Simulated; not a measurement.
# S5PdTa2, PBE: a self-consistent calculation at fixed positions

Program: an electronic-structure code (development build), plane waves with its own PAW datasets. The cell is a crystal's, with a point defect. It was generated, and needn't be a real material.

## Input

Lengths are in Å, energies in eV and positions fractional. Keys for the starting density, mixing and convergence are left out.

```yaml
crystal:
  lattice:
    - [0.017146, 3.395186, -0.03057]
    - [5.981236, -1.666709, 0.005779]
    - [-1.575251, 1.773308, -9.0922]
  atoms:
    - { symbol: S, position: [0.995508, 0.763509, 0.734993] }
    - { symbol: Pd, position: [0.057985, 0.018344, 0.001311] }
    - { symbol: S, position: [0.779213, 0.701952, 0.14057] }
    - { symbol: S, position: [0.165748, 0.316154, 0.875775] }
    - { symbol: Ta, position: [0.336006, 0.935239, 0.30028] }
    - { symbol: Ta, position: [0.696956, 0.117658, 0.697802] }
    - { symbol: S, position: [0.385094, 0.231834, 0.533929] }
    - { symbol: S, position: [0.661927, 0.798827, 0.471104] }
kpoints:
  mp_grid: { grid: [6, 3, 2], shift: [0.0, 0.0, 0.5] }
magnetization:
  spin_polarized: false
scf:
  occupations: { method: gaussian, width: 0.061 }
  lower_state_search: "off"
hamiltonian:
  pseudopotentials: { kind: paw }
  xc: pbe
basis:
  ecutwfc: 420
```

## Result

- Free energy: -31351.2760 eV per cell, -3918.9095 eV per atom (its zero depends on the PAW datasets)
- Energy extrapolated to zero smearing: -31351.2755 eV per cell
- Valence electrons: 74
- k-points at the start of the run: 18
- Spin: not polarised

Electrons near each atom are the smooth valence density's integral over a sphere (radii in Å: S 1.32, Pd 1.40, Ta 1.40). The spheres may overlap, only waves up to 11 Å⁻¹ are summed, and the values aren't ionic charges.

| Atom | Electrons |
|---|---|
| S 1 | 5.10 |
| Pd 2 | 17.16 |
| S 3 | 5.34 |
| S 4 | 5.43 |
| Ta 5 | 10.99 |
| Ta 6 | 11.12 |
| S 7 | 5.50 |
| S 8 | 5.37 |

Long-wave Fourier components of the smooth valence density, as its integral over the cell times exp(-iG·r), in electrons:

| h k l | d, Å | Re | Im |
|---|---|---|---|
| 0 0 1 | 9.078 | 5.70 | 5.10 |
| 0 1 0 | 5.902 | 32.2 | 0.14 |
| 0 1 -1 | 5.386 | -7.81 | 0.51 |
| 0 1 1 | 4.603 | 18.7 | -2.97 |
| 0 0 2 | 4.539 | 2.82 | -1.38 |
| 0 1 -2 | 3.937 | 4.68 | -4.52 |
| 0 1 2 | 3.334 | 3.13 | -3.41 |
| 1 0 0 | 3.239 | 6.79 | -2.75 |
| 1 -1 1 | 3.236 | 9.01 | -2.50 |
| 1 0 1 | 3.205 | 10.9 | -0.76 |
| 1 -1 0 | 3.165 | 8.17 | -5.55 |
| 0 0 3 | 3.026 | 14.5 | -1.83 |
| 0 2 -1 | 2.959 | 3.55 | 3.38 |
| 0 2 0 | 2.951 | 5.32 | -2.41 |

This state isn't known to be the ground state.
